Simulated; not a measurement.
# Er2As2, PBE: a self-consistent calculation at fixed positions

Program: an electronic-structure code (development build), plane waves with its own PAW datasets. The cell is a known structure type with other elements put in, at an estimated volume. It was generated, and needn't be a real material.

## Input

Lengths are in Å, energies in eV and positions fractional. Keys for the starting density, mixing and convergence are left out.

```yaml
crystal:
  lattice:
    - [5.86030059, 2.93015029, 2.93015029]
    - [2.93015029, 5.86030059, 2.93015029]
    - [2.93015029, 2.93015029, 5.86030059]
  symmetry: { detect: false, time_reversal: true }
  atoms:
    - { symbol: Er, position: [0.0, 0.0, 0.0], spin: 3.0 }
    - { symbol: Er, position: [0.5, 0.5, 0.5], spin: -3.0 }
    - { symbol: As, position: [0.25, 0.25, 0.25] }
    - { symbol: As, position: [0.75, 0.75, 0.75] }
kpoints:
  mp_grid: { grid: [5, 5, 5], shift: [0.5, 0.5, 0.5] }
magnetization:
  spin_polarized: true
scf:
  occupations: { method: fermi_dirac }
hamiltonian:
  pseudopotentials: { kind: paw }
  xc: pbe
basis:
  ecutwfc: 420
```

## Result

- Free energy: -33892.1972 eV per cell, -8473.0493 eV per atom (its zero depends on the PAW datasets)
- Energy extrapolated to zero smearing: -33892.1018 eV per cell
- Valence electrons: 74
- k-points at the start of the run: 63
- Spin: collinear
- Total spin moment of the cell: about 0.0 μB

Electrons near each atom are the smooth valence density's integral over a sphere (radii in Å: Er 1.40, As 1.40). The spheres may overlap, only waves up to 11 Å⁻¹ are summed, and the values aren't ionic charges. The spin moments are the program's own, from other spheres that don't overlap.

| Atom | Electrons | Spin moment, μB |
|---|---|---|
| Er 1 | 19.88 | 2.67 |
| Er 2 | 19.88 | -2.67 |
| As 3 | 14.20 | 0.00 |
| As 4 | 14.20 | 0.00 |

Long-wave Fourier components of the smooth valence density, as its integral over the cell times exp(-iG·r), in electrons:

| h k l | d, Å | Re | Im |
|---|---|---|---|
| 1 0 1 | 3.383 | 9.18 | 0.00 |
| 0 1 1 | 3.383 | 9.18 | 0.00 |
| 1 1 0 | 3.383 | 9.20 | 0.00 |
| 2 2 2 | 3.383 | 9.21 | 0.00 |
| 2 1 1 | 2.930 | 48.3 | 0.00 |
| 1 1 2 | 2.930 | 48.3 | 0.00 |
| 1 2 1 | 2.930 | 48.3 | 0.00 |
| 0 1 -1 | 2.072 | 35.9 | 0.00 |
| 1 0 -1 | 2.072 | 35.9 | 0.00 |
| 1 -1 0 | 2.072 | 35.9 | 0.00 |
| 3 2 3 | 2.072 | 35.9 | 0.00 |
| 3 3 2 | 2.072 | 35.9 | 0.00 |
| 2 3 3 | 2.072 | 35.9 | 0.00 |
| 2 0 0 | 1.767 | 5.08 | 0.00 |

This state isn't known to be the ground state. An open f shell has many self-consistent states, and a run often ends in a higher one.
